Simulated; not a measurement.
# RuBr, r2SCAN: a self-consistent calculation at fixed positions

Program: an electronic-structure code (development build), plane waves with its own PAW datasets. The cell is a known structure type with other elements put in, then strained and with its atoms displaced. It was generated, and needn't be a real material.

## Input

Lengths are in Å, energies in eV and positions fractional. Keys for the starting density, mixing and convergence are left out.

```yaml
crystal:
  lattice:
    - [3.449826, -0.049493, 0.011673]
    - [-0.049493, 3.236706, -0.144521]
    - [0.011673, -0.144521, 3.722285]
  atoms:
    - { symbol: Ru, position: [0.490964, 0.507204, 0.502586] }
    - { symbol: Br, position: [0.194492, 0.865703, 0.089009] }
kpoints:
  mp_grid: { grid: [5, 6, 5], shift: [0.0, 0.5, 0.5] }
magnetization:
  spin_polarized: false
scf:
  occupations: { method: fermi_dirac, width: 0.0117 }
  lower_state_search: "off"
hamiltonian:
  pseudopotentials: { kind: paw }
  xc: r2scan
basis:
  ecutwfc: 500
```

## Result

- Free energy: -8681.0963 eV per cell, -4340.5482 eV per atom (its zero depends on the PAW datasets)
- Energy extrapolated to zero smearing: -8681.0955 eV per cell
- Valence electrons: 23
- k-points at the start of the run: 75
- Spin: not polarised

Electrons near each atom are the smooth valence density's integral over a sphere (radii in Å: Ru 1.40, Br 1.40). The spheres may overlap, only waves up to 11 Å⁻¹ are summed, and the values aren't ionic charges.

| Atom | Electrons |
|---|---|
| Ru 1 | 14.99 |
| Br 2 | 6.31 |

Long-wave Fourier components of the smooth valence density, as its integral over the cell times exp(-iG·r), in electrons:

| h k l | d, Å | Re | Im |
|---|---|---|---|
| 0 0 1 | 3.712 | -8.15 | -1.87 |
| 1 0 0 | 3.449 | -9.55 | -3.94 |
| 0 1 0 | 3.228 | -8.16 | 2.88 |
| 0 1 -1 | 2.543 | 8.53 | 1.62 |
| 1 0 1 | 2.532 | 7.76 | -1.44 |
| 1 0 -1 | 2.521 | 9.48 | -0.55 |
| 1 -1 0 | 2.392 | 6.82 | -0.49 |
| 0 1 1 | 2.341 | 8.83 | -0.03 |
| 1 1 0 | 2.323 | 8.58 | -0.43 |
| 1 -1 1 | 2.073 | -6.96 | -1.05 |
| 1 1 -1 | 2.021 | -5.12 | 0.00 |
| 1 -1 -1 | 1.954 | -5.51 | -1.34 |
| 1 1 1 | 1.921 | -5.08 | -0.47 |
| 0 0 2 | 1.856 | 5.38 | -0.57 |

This state isn't known to be the ground state.
